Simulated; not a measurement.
# Cu2Na2N2, PBE +U with spin-orbit coupling: a self-consistent calculation at fixed positions

Program: an electronic-structure code (development build), plane waves with its own PAW datasets. The cell is a known structure type with other elements put in, at an estimated volume. It was generated, and needn't be a real material.

## Input

Lengths are in Å, energies in eV and positions fractional. Keys for the starting density, mixing and convergence are left out.

```yaml
crystal:
  lattice:
    - [1.515201, 2.624401, 0.0]
    - [-1.515201, 2.624401, 0.0]
    - [0.0, 0.0, 9.910175]
  atoms:
    - { symbol: Cu, position: [0.0, 0.0, 4.0e-05], spin: 1, spin_axis: [0.0, 0.0, 1.0] }
    - { symbol: Cu, position: [0.0, 0.0, 0.50004], spin: 1, spin_axis: [0.0, 0.0, 1.0] }
    - { symbol: Na, position: [0.3333, 0.3334, 0.2466] }
    - { symbol: Na, position: [0.6666, 0.6667, 0.7466] }
    - { symbol: "N", position: [0.6667, 0.6666, 0.098] }
    - { symbol: "N", position: [0.3334, 0.3333, 0.598] }
kpoints:
  mp_grid: { grid: [7, 7, 2], shift: [0.0, 0.0, 0.0] }
magnetization:
  noncollinear: true
  spin_orbit: true
scf:
  occupations: { method: fermi_dirac }
hamiltonian:
  pseudopotentials: { kind: paw_fr }
  xc: pbe
  hubbard:
    projectors: all-electron-ortho-atomic
    sites: [{ species: Cu, l: d, u_eff: 5.24 }]
basis:
  ecutwfc: 420
```

## Result

- Free energy: -16986.3637 eV per cell, -2831.0606 eV per atom (its zero depends on the PAW datasets)
- Energy extrapolated to zero smearing: -16986.3112 eV per cell
- Valence electrons: 66
- k-points at the start of the run: 56
- Spin: spinor wavefunctions, with every site's spin moment under 0.01 μB

Electrons near each atom are the smooth valence density's integral over a sphere (radii in Å: Cu 1.40, Na 1.40, N 1.02). The spheres may overlap, only waves up to 11 Å⁻¹ are summed, and the values aren't ionic charges.

| Atom | Electrons |
|---|---|
| Cu 1 | 18.88 |
| Cu 2 | 18.88 |
| Na 3 | 8.62 |
| Na 4 | 8.62 |
| N 5 | 4.67 |
| N 6 | 4.67 |

Eigenvalues of the Hubbard occupation matrices (spin and orbital together):

- Cu 1 3d: 0.93 0.93 0.94 0.94 0.98 0.98 0.99 0.99 0.99 0.99
- Cu 2 3d: 0.93 0.93 0.94 0.94 0.98 0.98 0.99 0.99 0.99 0.99

Long-wave Fourier components of the smooth valence density, as its integral over the cell times exp(-iG·r), in electrons:

| h k l | d, Å | Re | Im |
|---|---|---|---|
| 0 0 2 | 4.955 | 21.4 | -9.12 |
| 0 1 0 | 2.624 | 17.9 | 0.00 |
| 1 0 0 | 2.624 | 17.9 | 0.00 |
| 1 1 0 | 2.624 | 17.9 | 0.00 |
| 1 0 1 | 2.537 | -7.79 | 3.80 |
| 1 0 -1 | 2.537 | 7.80 | 3.81 |
| 0 1 1 | 2.537 | -7.80 | 3.81 |
| 0 1 -1 | 2.537 | 7.79 | 3.80 |
| 1 1 1 | 2.537 | 7.80 | -3.80 |
| 1 1 -1 | 2.537 | -7.80 | -3.80 |
| 0 0 4 | 2.478 | 34.2 | -2.16 |
| 0 1 2 | 2.319 | 30.4 | 2.61 |
| 0 1 -2 | 2.319 | 30.4 | -2.61 |
| 1 0 2 | 2.319 | 30.4 | 2.61 |

This state isn't known to be the ground state.
